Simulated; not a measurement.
# Ir8Ge8Ce4, PBE: a self-consistent calculation at fixed positions

Program: an electronic-structure code (development build), plane waves with its own PAW datasets. The cell is a slab in vacuum. It was generated, and needn't be a real material.

## Input

Lengths are in Å, energies in eV and positions fractional. Keys for the starting density, mixing and convergence are left out.

```yaml
crystal:
  lattice:
    - [4.218576, 0.0, 0.0]
    - [0.063475, 10.193316, 0.0]
    - [0.0, 0.0, 16.855721]
  atoms:
    - { symbol: Ir, position: [0.994537, 0.995024, 0.063203] }
    - { symbol: Ir, position: [0.99143, 0.992829, 0.310973] }
    - { symbol: Ir, position: [0.483453, 0.99522, 0.190013] }
    - { symbol: Ir, position: [0.478543, 0.984087, 0.442578] }
    - { symbol: Ge, position: [0.513975, 0.862229, 0.062836] }
    - { symbol: Ge, position: [0.485936, 0.847147, 0.315209] }
    - { symbol: Ge, position: [0.990617, 0.133491, 0.186935] }
    - { symbol: Ge, position: [0.998204, 0.133666, 0.442349] }
    - { symbol: Ce, position: [0.491062, 0.263284, 0.060779] }
    - { symbol: Ce, position: [0.47763, 0.254286, 0.316917] }
    - { symbol: Ce, position: [0.992339, 0.727245, 0.188074] }
    - { symbol: Ce, position: [0.968574, 0.723492, 0.43523] }
    - { symbol: Ge, position: [0.010295, 0.501728, 0.065888] }
    - { symbol: Ge, position: [0.982309, 0.488775, 0.315575] }
    - { symbol: Ge, position: [0.46179, 0.496225, 0.192747] }
    - { symbol: Ge, position: [0.466711, 0.4857, 0.445495] }
    - { symbol: Ir, position: [0.507373, 0.636266, 0.061403] }
    - { symbol: Ir, position: [0.485528, 0.620689, 0.312917] }
    - { symbol: Ir, position: [0.98966, 0.360511, 0.190245] }
    - { symbol: Ir, position: [0.981333, 0.366441, 0.443989] }
kpoints:
  mp_grid: { grid: [4, 2, 1], shift: [0.0, 0.0, 0.0] }
magnetization:
  spin_polarized: false
scf:
  occupations: { method: fermi_dirac }
  lower_state_search: "off"
hamiltonian:
  pseudopotentials: { kind: paw }
  xc: pbe
basis:
  ecutwfc: 420
```

## Result

- Free energy: -156150.7154 eV per cell, -7807.5358 eV per atom (its zero depends on the PAW datasets)
- Energy extrapolated to zero smearing: -156150.1656 eV per cell
- Valence electrons: 296
- k-points at the start of the run: 6
- Spin: not polarised

Electrons near each atom are the smooth valence density's integral over a sphere (radii in Å: Ir 1.40, Ge 1.40, Ce 1.40). The spheres may overlap, only waves up to 11 Å⁻¹ are summed, and the values aren't ionic charges.

| Atom | Electrons |
|---|---|
| Ir 1 | 15.89 |
| Ir 2 | 15.98 |
| Ir 3 | 16.02 |
| Ir 4 | 15.80 |
| Ge 5 | 13.35 |
| Ge 6 | 13.47 |
| Ge 7 | 13.54 |
| Ge 8 | 13.13 |
| Ce 9 | 9.26 |
| Ce 10 | 9.33 |
| Ce 11 | 9.35 |
| Ce 12 | 9.31 |
| Ge 13 | 13.14 |
| Ge 14 | 13.41 |
| Ge 15 | 13.39 |
| Ge 16 | 13.19 |
| Ir 17 | 16.06 |
| Ir 18 | 16.38 |
| Ir 19 | 16.33 |
| Ir 20 | 16.12 |

Long-wave Fourier components of the smooth valence density, as the integral over the cell of the density times exp(-iG·r), in electrons:

| h k l | d, Å | Re | Im |
|---|---|---|---|
| 0 0 1 | 16.856 | -2.43 | -188 |
| 0 1 0 | 10.193 | -2.72 | 0.95 |
| 0 1 1 | 8.722 | 3.11 | 15.5 |
| 0 1 -1 | 8.722 | 1.09 | 11.8 |
| 0 0 2 | 8.428 | 2.08 | -1.00 |
| 0 1 2 | 6.495 | -0.30 | -1.92 |
| 0 1 -2 | 6.495 | 1.23 | 1.91 |
| 0 0 3 | 5.619 | -3.91 | -64.6 |
| 0 2 0 | 5.097 | 57.6 | 5.79 |
| 0 1 3 | 4.921 | 1.66 | 31.2 |
| 0 1 -3 | 4.921 | -3.25 | 31.8 |
| 0 2 1 | 4.878 | 1.05 | -40.9 |
| 0 2 -1 | 4.878 | -4.50 | 32.1 |
| 0 2 2 | 4.361 | -2.02 | 1.18 |

This state isn't known to be the ground state. Spin polarisation was switched off, and a magnetic state may lie much lower.
